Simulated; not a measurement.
# Pb2Mn2O6, r2SCAN +U: a self-consistent calculation at fixed positions

Program: an electronic-structure code (development build), plane waves with its own PAW datasets. The cell is a known structure type with other elements put in, at an estimated volume. It was generated, and needn't be a real material.

## Input

Lengths are in Å, energies in eV and positions fractional. Keys for the starting density, mixing and convergence are left out.

```yaml
crystal:
  lattice:
    - [3.8054615, 3.8054615, 0.0]
    - [3.8054615, -3.8054615, 0.0]
    - [0.0, 0.0, 4.65254485]
  atoms:
    - { symbol: Pb, position: [0.0, 0.0, 0.0] }
    - { symbol: Pb, position: [0.5, 0.5, 0.0] }
    - { symbol: Mn, position: [0.0, 0.5, 0.5677], spin: -0.74 }
    - { symbol: Mn, position: [0.5, 0.0, 0.5677], spin: -0.74 }
    - { symbol: O, position: [0.0, 0.5, 0.2087] }
    - { symbol: O, position: [0.5, 0.0, 0.2087] }
    - { symbol: O, position: [0.25, 0.25, 0.6919] }
    - { symbol: O, position: [0.75, 0.75, 0.6919] }
    - { symbol: O, position: [0.25, 0.75, 0.6919] }
    - { symbol: O, position: [0.75, 0.25, 0.6919] }
kpoints:
  mp_grid: { grid: [4, 4, 4], shift: [0.0, 0.0, 0.5] }
magnetization:
  spin_polarized: true
scf:
  occupations: { method: fermi_dirac }
  lower_state_search: "off"
hamiltonian:
  pseudopotentials: { kind: paw }
  xc: r2scan
  hubbard:
    projectors: all-electron-ortho-atomic
    sites: [{ species: Mn, l: d, u: 3.27, j: 0.45 }]
basis:
  ecutwfc: 500
```

## Result

- Free energy: -35057.5874 eV per cell, -3505.7587 eV per atom (its zero depends on the PAW datasets)
- Valence electrons: 94
- Spin: collinear
- Total spin moment of the cell: about -6.0 μB

Electrons near each atom are the smooth valence density's integral over a sphere (radii in Å: Pb 1.40, Mn 1.40, O 0.95). The spheres may overlap, only waves up to 11 Å⁻¹ are summed, and the values aren't ionic charges. The spin moments are the program's own, from other spheres that don't overlap.

| Atom | Electrons | Spin moment, μB |
|---|---|---|
| Pb 1 | 11.90 | 0.01 |
| Pb 2 | 11.90 | 0.01 |
| Mn 3 | 15.43 | -2.64 |
| Mn 4 | 15.43 | -2.64 |
| O 5 | 5.70 | 0.04 |
| O 6 | 5.70 | 0.04 |
| O 7 | 5.70 | 0.13 |
| O 8 | 5.70 | 0.13 |
| O 9 | 5.70 | 0.13 |
| O 10 | 5.70 | 0.13 |

Long-wave Fourier components of the smooth valence density, as the integral over the cell of the density times exp(-iG·r), in electrons:

| h k l | d, Å | Re | Im |
|---|---|---|---|
| 0 0 1 | 4.652 | -6.83 | 19.7 |
| 1 1 0 | 3.805 | -14.7 | 0.00 |
| 1 -1 0 | 3.805 | -14.7 | 0.00 |
| 1 1 1 | 2.946 | 30.8 | 0.28 |
| 1 1 -1 | 2.946 | 30.8 | -0.28 |
| 1 -1 1 | 2.946 | 30.8 | 0.28 |
| 1 -1 -1 | 2.946 | 30.8 | -0.28 |
| 0 2 0 | 2.691 | 23.9 | 0.00 |
| 2 0 0 | 2.691 | 23.9 | 0.00 |
| 0 2 1 | 2.329 | 2.47 | -13.8 |
| 0 2 -1 | 2.329 | 2.47 | 13.8 |
| 2 0 1 | 2.329 | 2.47 | -13.8 |
| 2 0 -1 | 2.329 | 2.47 | 13.8 |
| 0 0 2 | 2.326 | 4.94 | -26.4 |

This state isn't known to be the ground state.
